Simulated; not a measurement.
# Zn2CaSb2, r2SCAN with spin-orbit coupling: a self-consistent calculation at fixed positions

Program: an electronic-structure code (development build), plane waves with its own PAW datasets. The cell is strained, with displaced atoms. It was generated, and needn't be a real material.

## Input

Lengths are in Å, energies in eV and positions fractional. Keys for the starting density, mixing and convergence are left out.

```yaml
crystal:
  lattice:
    - [4.513147, 0.063672, 0.072935]
    - [-2.201432, 3.803257, 0.041815]
    - [0.122582, 0.151924, 7.806938]
  atoms:
    - { symbol: Zn, position: [0.271227, 0.614679, 0.643642] }
    - { symbol: Zn, position: [0.567004, 0.229158, 0.369064] }
    - { symbol: Ca, position: [0.058921, 0.958308, 0.979932] }
    - { symbol: Sb, position: [0.345447, 0.630723, 0.248905] }
    - { symbol: Sb, position: [0.746172, 0.398228, 0.74579] }
kpoints:
  mp_grid: { grid: [5, 5, 3], shift: [0.5, 0.5, 0.5] }
magnetization:
  noncollinear: true
  spin_orbit: true
scf:
  occupations: { method: fermi_dirac }
hamiltonian:
  pseudopotentials: { kind: paw_fr }
  xc: r2scan
basis:
  ecutwfc: 500
```

## Result

- Free energy: -21445.7967 eV per cell, -4289.1593 eV per atom (its zero depends on the PAW datasets)
- Energy extrapolated to zero smearing: -21445.7944 eV per cell
- Valence electrons: 64
- k-points at the start of the run: 38
- Spin: spinor wavefunctions, with every site's spin moment under 0.01 μB

Electrons near each atom are the smooth valence density's integral over a sphere (radii in Å: Zn 1.40, Ca 1.40, Sb 1.40). The spheres may overlap, only waves up to 11 Å⁻¹ are summed, and the values aren't ionic charges.

| Atom | Electrons |
|---|---|
| Zn 1 | 11.34 |
| Zn 2 | 11.13 |
| Ca 3 | 8.39 |
| Sb 4 | 13.28 |
| Sb 5 | 13.42 |

Long-wave Fourier components of the smooth valence density, as its integral over the cell times exp(-iG·r), in electrons:

| h k l | d, Å | Re | Im |
|---|---|---|---|
| 0 0 1 | 7.799 | -6.09 | 1.65 |
| 1 0 0 | 3.935 | -10.0 | -6.00 |
| 0 0 2 | 3.900 | -18.0 | 1.24 |
| 1 -1 0 | 3.841 | -13.4 | -2.44 |
| 0 1 0 | 3.832 | -15.3 | 0.07 |
| 1 0 1 | 3.582 | 3.74 | 12.0 |
| 0 1 1 | 3.494 | 11.3 | -2.45 |
| 1 -1 1 | 3.455 | 18.1 | -6.18 |
| 1 0 -1 | 3.448 | 20.1 | -10.7 |
| 1 -1 -1 | 3.437 | 4.57 | 0.60 |
| 0 1 -1 | 3.387 | 7.63 | 10.7 |
| 1 0 2 | 2.837 | 0.23 | -6.81 |
| 0 1 2 | 2.788 | 31.2 | 8.21 |
| 1 -1 2 | 2.746 | 25.8 | -3.79 |

This state isn't known to be the ground state.
